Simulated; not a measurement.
# Ca4Sn12, r2SCAN: a self-consistent calculation at fixed positions

Program: an electronic-structure code (development build), plane waves with its own PAW datasets. The cell is a slab in vacuum. It was generated, and needn't be a real material.

## Input

Lengths are in Å, energies in eV and positions fractional. Keys for the starting density, mixing and convergence are left out.

```yaml
crystal:
  lattice:
    - [7.263742, 0.0, 0.0]
    - [0.013078, 4.672154, 0.0]
    - [0.0, 0.0, 20.881219]
  atoms:
    - { symbol: Ca, position: [0.855917, 0.014649, 0.034037] }
    - { symbol: Ca, position: [0.427819, 0.976621, 0.191242] }
    - { symbol: Ca, position: [0.940489, 0.957957, 0.354018] }
    - { symbol: Ca, position: [0.430203, 0.931674, 0.493342] }
    - { symbol: Sn, position: [0.638389, 0.516911, 0.121532] }
    - { symbol: Sn, position: [0.163283, 0.467935, 0.277894] }
    - { symbol: Sn, position: [0.674103, 0.460088, 0.432245] }
    - { symbol: Sn, position: [0.196713, 0.403973, 0.584969] }
    - { symbol: Sn, position: [0.386488, 0.967557, 0.033715] }
    - { symbol: Sn, position: [0.905773, 0.934839, 0.192344] }
    - { symbol: Sn, position: [0.418705, 0.967829, 0.349724] }
    - { symbol: Sn, position: [0.944607, 0.943749, 0.502316] }
    - { symbol: Sn, position: [0.150474, 0.457257, 0.111912] }
    - { symbol: Sn, position: [0.686886, 0.449174, 0.263617] }
    - { symbol: Sn, position: [0.169082, 0.453754, 0.425724] }
    - { symbol: Sn, position: [0.69577, 0.451113, 0.574633] }
kpoints:
  mp_grid: { grid: [3, 4, 1], shift: [0.0, 0.5, 0.0] }
magnetization:
  spin_polarized: false
scf:
  occupations: { method: fermi_dirac }
  lower_state_search: "off"
hamiltonian:
  pseudopotentials: { kind: paw }
  xc: r2scan
basis:
  ecutwfc: 500
```

## Result

- Free energy: -79752.1710 eV per cell, -4984.5107 eV per atom (its zero depends on the PAW datasets)
- Energy extrapolated to zero smearing: -79752.0417 eV per cell
- Valence electrons: 208
- k-points at the start of the run: 6
- Spin: not polarised

Electrons near each atom are the smooth valence density's integral over a sphere (radii in Å: Ca 1.40, Sn 1.40). The spheres may overlap, only waves up to 11 Å⁻¹ are summed, and the values aren't ionic charges.

| Atom | Electrons |
|---|---|
| Ca 1 | 8.30 |
| Ca 2 | 8.44 |
| Ca 3 | 8.45 |
| Ca 4 | 8.45 |
| Sn 5 | 12.23 |
| Sn 6 | 12.17 |
| Sn 7 | 12.21 |
| Sn 8 | 12.03 |
| Sn 9 | 12.08 |
| Sn 10 | 12.18 |
| Sn 11 | 12.17 |
| Sn 12 | 12.14 |
| Sn 13 | 12.11 |
| Sn 14 | 12.18 |
| Sn 15 | 12.22 |
| Sn 16 | 12.09 |

Long-wave Fourier components of the smooth valence density, as its integral over the cell times exp(-iG·r), in electrons:

| h k l | d, Å | Re | Im |
|---|---|---|---|
| 0 0 1 | 20.881 | -38.4 | -90.7 |
| 0 0 2 | 10.441 | 27.7 | -23.7 |
| 1 0 0 | 7.264 | 0.52 | -0.27 |
| 0 0 3 | 6.960 | -15.5 | -7.47 |
| 1 0 1 | 6.861 | -5.24 | 0.39 |
| 1 0 -1 | 6.861 | -8.12 | -0.43 |
| 1 0 2 | 5.963 | 3.69 | -3.56 |
| 1 0 -2 | 5.963 | -7.20 | -1.50 |
| 0 0 4 | 5.220 | 0.73 | -19.6 |
| 1 0 3 | 5.026 | -13.1 | -8.24 |
| 1 0 -3 | 5.026 | -0.76 | -18.4 |
| 0 1 0 | 4.672 | -12.4 | -4.60 |
| 0 1 1 | 4.559 | 22.8 | 7.12 |
| 0 1 -1 | 4.559 | 14.5 | 6.43 |

This state isn't known to be the ground state.
